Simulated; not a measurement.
# NaFeZr2F11, r2SCAN: a self-consistent calculation at fixed positions

Program: an electronic-structure code (development build), plane waves with its own PAW datasets. The cell is strained, with displaced atoms. It was generated, and needn't be a real material.

## Input

Lengths are in Å, energies in eV and positions fractional. Keys for the starting density, mixing and convergence are left out.

```yaml
crystal:
  lattice:
    - [4.471816, 3.407948, 0.031132]
    - [4.459257, -3.39104, 0.049429]
    - [3.313251, 0.025292, -7.069755]
  atoms:
    - { symbol: Na, position: [0.997308, 0.002968, 0.012788] }
    - { symbol: Fe, position: [0.006909, 0.998267, 0.496049] }
    - { symbol: Zr, position: [0.511611, 0.507955, 0.746479] }
    - { symbol: Zr, position: [0.488421, 0.501672, 0.226664] }
    - { symbol: F, position: [0.502034, 0.512672, 0.503382] }
    - { symbol: F, position: [0.337692, 0.678564, 0.990791] }
    - { symbol: F, position: [0.659547, 0.337442, 0.99748] }
    - { symbol: F, position: [0.243791, 0.242549, 0.352247] }
    - { symbol: F, position: [0.743316, 0.738986, 0.646109] }
    - { symbol: F, position: [0.275333, 0.25406, 0.886658] }
    - { symbol: F, position: [0.733064, 0.698711, 0.097623] }
    - { symbol: F, position: [0.217726, 0.801443, 0.688395] }
    - { symbol: F, position: [0.191511, 0.772358, 0.319175] }
    - { symbol: F, position: [0.79292, 0.203541, 0.318418] }
    - { symbol: F, position: [0.792411, 0.202425, 0.697168] }
kpoints:
  mp_grid: { grid: [4, 4, 3], shift: [0.5, 0.0, 0.0] }
magnetization:
  spin_polarized: false
scf:
  occupations: { method: fermi_dirac, width: 0.0235 }
  lower_state_search: "off"
hamiltonian:
  pseudopotentials: { kind: paw }
  xc: r2scan
basis:
  ecutwfc: 500
```

## Result

- Free energy: -23290.9652 eV per cell, -1552.7310 eV per atom (its zero depends on the PAW datasets)
- Energy extrapolated to zero smearing: -23290.9652 eV per cell
- Valence electrons: 126
- k-points at the start of the run: 24
- Spin: not polarised

Electrons near each atom are the smooth valence density's integral over a sphere (radii in Å: Na 1.40, Fe 1.40, Zr 1.40, F 0.96). The spheres may overlap, only waves up to 11 Å⁻¹ are summed, and the values aren't ionic charges.

| Atom | Electrons |
|---|---|
| Na 1 | 8.34 |
| Fe 2 | 15.54 |
| Zr 3 | 10.66 |
| Zr 4 | 10.51 |
| F 5 | 6.84 |
| F 6 | 6.79 |
| F 7 | 6.80 |
| F 8 | 6.77 |
| F 9 | 6.81 |
| F 10 | 6.77 |
| F 11 | 6.83 |
| F 12 | 6.77 |
| F 13 | 6.77 |
| F 14 | 6.75 |
| F 15 | 6.76 |

Long-wave Fourier components of the smooth valence density, as its integral over the cell times exp(-iG·r), in electrons:

| h k l | d, Å | Re | Im |
|---|---|---|---|
| 0 0 1 | 7.099 | -6.35 | 0.67 |
| 1 0 0 | 5.216 | -3.89 | -0.38 |
| 0 1 0 | 5.210 | -4.14 | 1.05 |
| 1 0 1 | 4.883 | -14.7 | -1.92 |
| 0 1 1 | 4.853 | -13.8 | -0.60 |
| 1 1 1 | 4.402 | -8.69 | -0.95 |
| 1 1 0 | 4.061 | 54.2 | -3.68 |
| 0 1 -1 | 3.756 | -7.40 | -1.09 |
| 1 0 -1 | 3.746 | -7.51 | 3.86 |
| 0 0 2 | 3.550 | 6.77 | -0.64 |
| 1 1 2 | 3.486 | 2.88 | -3.72 |
| 1 -1 0 | 3.399 | 35.1 | -1.73 |
| 1 0 2 | 3.394 | 36.9 | 2.94 |
| 0 1 2 | 3.375 | 37.2 | 5.14 |

This state isn't known to be the ground state.
